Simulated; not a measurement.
# Bi2Cs2F12, r2SCAN: a self-consistent calculation at fixed positions

Program: an electronic-structure code (development build), plane waves with its own PAW datasets. The cell is a known structure type with other elements put in, at an estimated volume. It was generated, and needn't be a real material.

## Input

Lengths are in Å, energies in eV and positions fractional. Keys for the starting density, mixing and convergence are left out.

```yaml
crystal:
  lattice:
    - [5.372283, 0.0, 0.0]
    - [0.0, 5.372283, 0.0]
    - [0.0, 0.0, 10.308477]
  atoms:
    - { symbol: Bi, position: [0.0, 0.0, 0.25] }
    - { symbol: Bi, position: [0.0, 0.0, 0.75] }
    - { symbol: Cs, position: [0.5, 0.5, 0.0] }
    - { symbol: Cs, position: [0.5, 0.5, 0.5] }
    - { symbol: F, position: [0.29, 0.71, 0.25] }
    - { symbol: F, position: [0.71, 0.71, 0.75] }
    - { symbol: F, position: [0.71, 0.29, 0.25] }
    - { symbol: F, position: [0.29, 0.29, 0.75] }
    - { symbol: F, position: [0.28, 0.13, 0.11] }
    - { symbol: F, position: [0.13, 0.72, 0.89] }
    - { symbol: F, position: [0.72, 0.87, 0.11] }
    - { symbol: F, position: [0.87, 0.28, 0.89] }
    - { symbol: F, position: [0.72, 0.13, 0.61] }
    - { symbol: F, position: [0.87, 0.72, 0.39] }
    - { symbol: F, position: [0.28, 0.87, 0.61] }
    - { symbol: F, position: [0.13, 0.28, 0.39] }
kpoints:
  mp_grid: { grid: [4, 4, 2], shift: [0.5, 0.5, 0.5] }
magnetization:
  spin_polarized: false
scf:
  occupations: { method: gaussian, width: 0.0636 }
  lower_state_search: "off"
hamiltonian:
  pseudopotentials: { kind: paw }
  xc: r2scan
basis:
  ecutwfc: 500
```

## Result

- Free energy: -45909.0319 eV per cell, -2869.3145 eV per atom (its zero depends on the PAW datasets)
- Energy extrapolated to zero smearing: -45909.0319 eV per cell
- Valence electrons: 132
- k-points at the start of the run: 3
- Spin: not polarised

Electrons near each atom are the smooth valence density's integral over a sphere (radii in Å: Bi 1.40, Cs 1.40, F 0.96). The spheres may overlap, only waves up to 11 Å⁻¹ are summed, and the values aren't ionic charges.

| Atom | Electrons |
|---|---|
| Bi 1 | 12.47 |
| Bi 2 | 12.47 |
| Cs 3 | 6.73 |
| Cs 4 | 6.73 |
| F 5 | 6.62 |
| F 6 | 6.62 |
| F 7 | 6.62 |
| F 8 | 6.62 |
| F 9 | 6.63 |
| F 10 | 6.63 |
| F 11 | 6.63 |
| F 12 | 6.63 |
| F 13 | 6.63 |
| F 14 | 6.63 |
| F 15 | 6.63 |
| F 16 | 6.63 |

Long-wave Fourier components of the smooth valence density, as the integral over the cell of the density times exp(-iG·r), in electrons:

| h k l | d, Å | Re | Im |
|---|---|---|---|
| 0 1 0 | 5.372 | 17.0 | 0.00 |
| 1 0 0 | 5.372 | 17.0 | 0.00 |
| 0 0 2 | 5.154 | -26.9 | 0.00 |
| 1 1 0 | 3.799 | 22.8 | 0.00 |
| 1 -1 0 | 3.799 | 22.8 | 0.00 |
| 0 1 2 | 3.719 | -18.8 | -20.7 |
| 0 1 -2 | 3.719 | -18.8 | 20.7 |
| 1 0 2 | 3.719 | -18.8 | 20.7 |
| 1 0 -2 | 3.719 | -18.8 | -20.7 |
| 1 1 1 | 3.564 | 0.00 | -0.65 |
| 1 1 -1 | 3.564 | 0.00 | 0.65 |
| 1 -1 1 | 3.564 | 0.00 | 0.65 |
| 1 -1 -1 | 3.564 | 0.00 | -0.65 |
| 1 1 2 | 3.058 | -11.7 | 0.00 |

This state isn't known to be the ground state.
